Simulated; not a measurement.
# Gd2Co4Si2C2, PBE: a self-consistent calculation at fixed positions

Program: an electronic-structure code (development build), plane waves with its own PAW datasets. The cell is a known structure type with other elements put in, at an estimated volume. It was generated, and needn't be a real material.

## Input

Lengths are in Å, energies in eV and positions fractional. Keys for the starting density, mixing and convergence are left out.

```yaml
crystal:
  lattice:
    - [3.7192387, 0.0, 0.0]
    - [1.85961985, -5.37444627, 0.0]
    - [0.0, 0.0, -6.95002456]
  atoms:
    - { symbol: Gd, position: [0.04809, 0.90382, 0.75] }
    - { symbol: Gd, position: [0.95191, 0.09618, 0.25] }
    - { symbol: Co, position: [0.66488, 0.67024, 0.44238] }
    - { symbol: Co, position: [0.33512, 0.32976, 0.94238] }
    - { symbol: Co, position: [0.33512, 0.32976, 0.55762] }
    - { symbol: Co, position: [0.66488, 0.67024, 0.05762] }
    - { symbol: Si, position: [0.76927, 0.46146, 0.75] }
    - { symbol: Si, position: [0.23073, 0.53854, 0.25] }
    - { symbol: C, position: [0.5, 0.0, 0.0] }
    - { symbol: C, position: [0.5, 0.0, 0.5] }
kpoints:
  mp_grid: { grid: [5, 4, 3], shift: [0.5, 0.5, 0.5] }
magnetization:
  spin_polarized: true
scf:
  occupations: { method: fermi_dirac }
hamiltonian:
  pseudopotentials: { kind: paw }
  xc: pbe
basis:
  ecutwfc: 420
```

## Result

- Free energy: -40948.1077 eV per cell, -4094.8108 eV per atom (its zero depends on the PAW datasets)
- Energy extrapolated to zero smearing: -40948.0293 eV per cell
- Valence electrons: 120
- k-points at the start of the run: 30 (the crystal's symmetry wasn't imposed)
- Spin: collinear
- Total spin moment of the cell: about 0.0 μB

Electrons near each atom are the smooth valence density's integral over a sphere (radii in Å: Gd 1.40, Co 1.39, Si 1.40, C 1.06). The spheres may overlap, only waves up to 11 Å⁻¹ are summed, and the values aren't ionic charges. The spin moments are the program's own, from other spheres that don't overlap.

| Atom | Electrons | Spin moment, μB |
|---|---|---|
| Gd 1 | 15.79 | 6.87 |
| Gd 2 | 15.79 | -6.87 |
| Co 3 | 17.21 | 0.05 |
| Co 4 | 17.21 | -0.05 |
| Co 5 | 17.21 | -0.05 |
| Co 6 | 17.21 | 0.05 |
| Si 7 | 3.68 | -0.01 |
| Si 8 | 3.68 | 0.01 |
| C 9 | 3.90 | 0.00 |
| C 10 | 3.90 | 0.00 |

Long-wave Fourier components of the smooth valence density, as its integral over the cell times exp(-iG·r), in electrons:

| h k l | d, Å | Re | Im |
|---|---|---|---|
| 0 1 0 | 5.374 | -3.76 | 0.00 |
| 0 1 1 | 4.252 | 3.99 | 0.00 |
| 0 1 -1 | 4.252 | -3.99 | 0.00 |
| 1 1 0 | 3.515 | -10.2 | 0.00 |
| 1 0 0 | 3.515 | -10.2 | 0.00 |
| 0 0 2 | 3.475 | 19.4 | 0.00 |
| 1 1 1 | 3.136 | -19.7 | 0.00 |
| 1 1 -1 | 3.136 | 19.7 | 0.00 |
| 1 0 1 | 3.136 | 19.7 | 0.00 |
| 1 0 -1 | 3.136 | -19.7 | 0.00 |
| 0 1 2 | 2.918 | -28.1 | 0.00 |
| 0 1 -2 | 2.918 | -28.1 | 0.00 |
| 0 2 0 | 2.687 | -13.6 | 0.00 |
| 1 2 0 | 2.580 | 52.9 | 0.00 |

This state isn't known to be the ground state.
